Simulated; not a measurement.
# Yb2S4K2, PBE: a self-consistent calculation at fixed positions

Program: an electronic-structure code (development build), plane waves with its own PAW datasets. The cell is a known structure type with other elements put in, at an estimated volume. It was generated, and needn't be a real material.

## Input

Lengths are in Å, energies in eV and positions fractional. Keys for the starting density, mixing and convergence are left out.

```yaml
crystal:
  lattice:
    - [0.0, 6.79670098, 0.0]
    - [3.92407813, 0.0, 0.0]
    - [-1.96203907, 1.13278017, 7.25659625]
  atoms:
    - { symbol: Yb, position: [0.25, 0.25, 0.5] }
    - { symbol: Yb, position: [0.75, 0.75, 0.5] }
    - { symbol: S, position: [0.38405, 0.84785, 0.6957] }
    - { symbol: S, position: [0.88405, 0.34785, 0.6957] }
    - { symbol: S, position: [0.11595, 0.65215, 0.3043] }
    - { symbol: S, position: [0.61595, 0.15215, 0.3043] }
    - { symbol: K, position: [0.0, 0.0, 0.0] }
    - { symbol: K, position: [0.5, 0.5, 0.0] }
kpoints:
  mp_grid: { grid: [3, 5, 3], shift: [0.0, 0.5, 0.5] }
magnetization:
  spin_polarized: false
scf:
  occupations: { method: fermi_dirac }
hamiltonian:
  pseudopotentials: { kind: paw }
  xc: pbe
total_charge: 2
basis:
  ecutwfc: 420
```

## Result

- Free energy: -34300.1529 eV per cell, -4287.5191 eV per atom (its zero depends on the PAW datasets)
- Energy extrapolated to zero smearing: -34299.9437 eV per cell
- Valence electrons: 88
- k-points at the start of the run: 23
- Spin: not polarised

Electrons near each atom are the smooth valence density's integral over a sphere (radii in Å: Yb 1.40, S 1.32, K 1.40). The spheres may overlap, only waves up to 11 Å⁻¹ are summed, and the values aren't ionic charges.

| Atom | Electrons |
|---|---|
| Yb 1 | 21.95 |
| Yb 2 | 21.95 |
| S 3 | 5.21 |
| S 4 | 5.21 |
| S 5 | 5.21 |
| S 6 | 5.21 |
| K 7 | 7.82 |
| K 8 | 7.82 |

Long-wave Fourier components of the smooth valence density, as its integral over the cell times exp(-iG·r), in electrons:

| h k l | d, Å | Re | Im |
|---|---|---|---|
| 0 0 1 | 7.257 | -35.3 | 0.00 |
| 0 0 2 | 3.628 | 37.1 | 0.00 |
| 1 -1 1 | 3.358 | -22.1 | 0.00 |
| 1 1 0 | 3.358 | -22.1 | 0.00 |
| 2 0 0 | 3.358 | -22.1 | 0.00 |
| 1 -1 0 | 3.244 | 33.4 | 0.00 |
| 1 1 -1 | 3.244 | 33.4 | 0.00 |
| 2 0 1 | 3.244 | 33.4 | 0.00 |
| 2 0 -1 | 2.883 | 50.4 | 0.00 |
| 1 1 1 | 2.883 | 50.4 | 0.00 |
| 1 -1 2 | 2.883 | 50.4 | 0.00 |
| 1 -1 -1 | 2.679 | -16.8 | 0.00 |
| 1 1 -2 | 2.679 | -16.8 | 0.00 |
| 2 0 2 | 2.679 | -16.8 | 0.00 |

This state isn't known to be the ground state.
